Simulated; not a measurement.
# K2Au4Se8Ta2, r2SCAN: a self-consistent calculation at fixed positions

Program: an electronic-structure code (development build), plane waves with its own PAW datasets. The cell is a known structure type with other elements put in, then strained and with its atoms displaced. It was generated, and needn't be a real material.

## Input

Lengths are in Å, energies in eV and positions fractional. Keys for the starting density, mixing and convergence are left out.

```yaml
crystal:
  lattice:
    - [-7.61616, 0.204899, 0.15326]
    - [-0.113215, 0.131173, 5.667658]
    - [-0.308372, 9.449569, 3.052015]
  atoms:
    - { symbol: K, position: [0.728669, 0.451688, 0.657163] }
    - { symbol: K, position: [0.262818, 0.062959, 0.358175] }
    - { symbol: Au, position: [0.955322, 0.516858, 0.001539] }
    - { symbol: Au, position: [0.512555, 0.507761, 0.008006] }
    - { symbol: Se, position: [0.76742, 0.058643, 0.425913] }
    - { symbol: Se, position: [0.25489, 0.487456, 0.588522] }
    - { symbol: Ta, position: [0.722905, 0.422938, 0.245481] }
    - { symbol: Ta, position: [0.268798, 0.634399, 0.768369] }
    - { symbol: Se, position: [0.975431, 0.85172, 0.775023] }
    - { symbol: Se, position: [0.01241, 0.627317, 0.245396] }
    - { symbol: Se, position: [0.500252, 0.87659, 0.770127] }
    - { symbol: Se, position: [0.487493, 0.660572, 0.23736] }
    - { symbol: Au, position: [0.742353, 0.864463, 0.206605] }
    - { symbol: Au, position: [0.249881, 0.091083, 0.797395] }
    - { symbol: Se, position: [0.758441, 0.258943, 0.019568] }
    - { symbol: Se, position: [0.243719, 0.282966, 0.970098] }
kpoints:
  mp_grid: { grid: [3, 4, 2], shift: [0.0, 0.5, 0.0] }
magnetization:
  spin_polarized: false
scf:
  occupations: { method: fermi_dirac }
  lower_state_search: "off"
hamiltonian:
  pseudopotentials: { kind: paw }
  xc: r2scan
basis:
  ecutwfc: 500
```

## Result

- Free energy: -119456.4144 eV per cell, -7466.0259 eV per atom (its zero depends on the PAW datasets)
- Energy extrapolated to zero smearing: -119456.4141 eV per cell
- Valence electrons: 248
- k-points at the start of the run: 12
- Spin: not polarised

Electrons near each atom are the smooth valence density's integral over a sphere (radii in Å: K 1.40, Au 1.40, Se 1.40, Ta 1.40). The spheres may overlap, only waves up to 11 Å⁻¹ are summed, and the values aren't ionic charges.

| Atom | Electrons |
|---|---|
| K 1 | 7.79 |
| K 2 | 7.80 |
| Au 3 | 18.40 |
| Au 4 | 18.15 |
| Se 5 | 15.24 |
| Se 6 | 15.41 |
| Ta 7 | 11.83 |
| Ta 8 | 11.82 |
| Se 9 | 15.23 |
| Se 10 | 15.19 |
| Se 11 | 15.56 |
| Se 12 | 15.67 |
| Au 13 | 18.43 |
| Au 14 | 18.34 |
| Se 15 | 15.99 |
| Se 16 | 15.57 |

Long-wave Fourier components of the smooth valence density, as its integral over the cell times exp(-iG·r), in electrons:

| h k l | d, Å | Re | Im |
|---|---|---|---|
| 0 0 1 | 9.367 | 47.5 | 1.11 |
| 1 0 0 | 7.604 | -4.00 | 5.98 |
| 1 0 1 | 6.061 | 55.2 | 5.40 |
| 1 0 -1 | 5.758 | -54.7 | 4.50 |
| 0 1 1 | 5.487 | -21.0 | 6.21 |
| 0 1 0 | 5.352 | -27.3 | 13.2 |
| 0 0 2 | 4.683 | -30.9 | 5.83 |
| 1 1 1 | 4.564 | -5.02 | -19.8 |
| 1 1 0 | 4.421 | -5.06 | 6.26 |
| 1 -1 -1 | 4.343 | -1.25 | -19.2 |
| 1 -1 0 | 4.334 | 5.84 | 9.30 |
| 0 1 2 | 4.290 | -24.7 | -27.3 |
| 0 1 -1 | 4.103 | -32.7 | -25.7 |
| 1 0 2 | 4.084 | 20.1 | 11.2 |

This state isn't known to be the ground state.
